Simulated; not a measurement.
# OBr, PBE: a self-consistent calculation at fixed positions

Program: an electronic-structure code (development build), plane waves with its own PAW datasets. The system is an isolated atom, molecule or cluster in a periodic box.

## Input

Lengths are in Å, energies in eV and positions fractional. Keys for the starting density, mixing and convergence are left out.

```yaml
crystal:
  lattice:
    - [10.658971, 0.0, 0.0]
    - [0.0, 11.299452, 0.0]
    - [0.0, 0.0, 10.686714]
  atoms:
    - { symbol: O, position: [0.46118426, 0.558773311, 0.54370488], spin: 1.0 }
    - { symbol: Br, position: [0.53881574, 0.441226689, 0.45629512] }
kpoints:
  mp_grid: { grid: [1, 1, 1], shift: [0.0, 0.0, 0.0] }
magnetization:
  spin_polarized: true
scf:
  occupations: { method: fermi_dirac }
hamiltonian:
  pseudopotentials: { kind: paw }
  xc: pbe
basis:
  ecutwfc: 420
```

## Result

- Free energy: -3346.8687 eV per cell, -1673.4343 eV per atom (its zero depends on the PAW datasets)
- Energy extrapolated to zero smearing: -3346.7992 eV per cell
- Valence electrons: 13
- k-points at the start of the run: 1
- Spin: collinear
- Total spin moment of the cell: about 1.0 μB

Electrons near each atom are the smooth valence density's integral over a sphere (radii in Å: O 0.95, Br 1.40). The spheres may overlap, only waves up to 11 Å⁻¹ are summed, and the values aren't ionic charges. The spin moments are the program's own, from other spheres that don't overlap.

| Atom | Electrons | Spin moment, μB |
|---|---|---|
| O 1 | 5.37 | 0.55 |
| Br 2 | 6.12 | 0.10 |

Long-wave Fourier components of the smooth valence density, as its integral over the cell times exp(-iG·r), in electrons:

| h k l | d, Å | Re | Im |
|---|---|---|---|
| 0 1 0 | 11.300 | -11.6 | -0.11 |
| 0 0 1 | 10.687 | -11.9 | -0.07 |
| 1 0 0 | 10.659 | -12.0 | 0.06 |
| 0 1 1 | 7.764 | 9.44 | 0.04 |
| 0 1 -1 | 7.764 | 11.7 | 0.00 |
| 1 1 0 | 7.754 | 11.6 | 0.00 |
| 1 -1 0 | 7.754 | 9.65 | -0.04 |
| 1 0 1 | 7.547 | 11.7 | 0.00 |
| 1 0 -1 | 7.547 | 10.2 | -0.01 |
| 1 1 1 | 6.276 | -10.3 | 0.08 |
| 1 1 -1 | 6.276 | -11.0 | -0.04 |
| 1 -1 1 | 6.276 | -10.5 | -0.07 |
| 1 -1 -1 | 6.276 | -7.09 | -0.10 |
| 0 2 0 | 5.650 | 8.01 | -0.21 |

This state isn't known to be the ground state.
